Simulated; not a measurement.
# Rh3Ta, a composed functional: a self-consistent calculation at fixed positions

Program: an electronic-structure code (development build), plane waves with its own PAW datasets. The cell matches entry 1537859 of the Crystallography Open Database, at 1.039 times its volume per atom.

## Input

Lengths are in Å, energies in eV and positions fractional. Keys for the starting density, mixing and convergence are left out.

```yaml
crystal:
  lattice:
    - [3.909993, 0.0, 0.0]
    - [0.0, 3.909993, 0.0]
    - [0.0, 0.0, 3.909993]
  atoms:
    - { symbol: Rh, position: [0.0, 0.5, 0.5], spin: 0.7 }
    - { symbol: Rh, position: [0.5, 0.0, 0.5], spin: -0.7 }
    - { symbol: Rh, position: [0.5, 0.5, 0.0], spin: 0.7 }
    - { symbol: Ta, position: [0.0, 0.0, 0.0], spin: 0.0 }
  symmetry: { detect: false, time_reversal: true }
kpoints:
  mp_grid: { grid: [3, 3, 3], shift: [0, 0, 0] }
magnetization:
  spin_polarized: true
scf:
  occupations: { method: fermi_dirac }
hamiltonian:
  pseudopotentials: { kind: paw }
  xc:
    exchange: pbe
    correlation: pbe
    exx: { coeff: 0.438, omega: 0.206 }
basis:
  ecutwfc: 420
```

## Result

The hybrid ran on the mesh above. Its free energy and density were then corrected to a 5×5×5 mesh, by adding the change that a PBE run showed between the two meshes.

- Free energy: -29155.0788 eV per cell, -7288.7697 eV per atom (its zero depends on the PAW datasets)
- Valence electrons: 64
- k-points at the start of the run: 14
- Spin: collinear
- Total spin moment of the cell: about -0.3 μB

Electrons near each atom are the smooth valence density's integral over a sphere (radii in Å: Rh 1.40, Ta 1.40). The spheres may overlap, only waves up to 11 Å⁻¹ are summed, and the values aren't ionic charges. The spin moments are the program's own, from other spheres that don't overlap.

| Atom | Electrons | Spin moment, μB |
|---|---|---|
| Rh 1 | 16.49 | -0.09 |
| Rh 2 | 16.49 | -0.26 |
| Rh 3 | 16.49 | -0.09 |
| Ta 4 | 11.01 | 0.08 |

Long-wave Fourier components of the smooth valence density, as its integral over the cell times exp(-iG·r), in electrons:

| h k l | d, Å | Re | Im |
|---|---|---|---|
| 0 0 1 | 3.910 | -4.53 | 0.00 |
| 0 1 0 | 3.910 | -4.53 | 0.00 |
| 1 0 0 | 3.910 | -4.53 | 0.00 |
| 0 1 1 | 2.765 | -4.19 | 0.00 |
| 0 1 -1 | 2.765 | -4.19 | 0.00 |
| 1 0 1 | 2.765 | -4.18 | 0.00 |
| 1 0 -1 | 2.765 | -4.18 | 0.00 |
| 1 1 0 | 2.765 | -4.19 | 0.00 |
| 1 -1 0 | 2.765 | -4.19 | 0.00 |
| 1 1 1 | 2.257 | 27.8 | 0.00 |
| 1 1 -1 | 2.257 | 27.8 | 0.00 |
| 1 -1 1 | 2.257 | 27.8 | 0.00 |
| 1 -1 -1 | 2.257 | 27.8 | 0.00 |
| 0 0 2 | 1.955 | 22.3 | 0.00 |

This state isn't known to be the ground state.
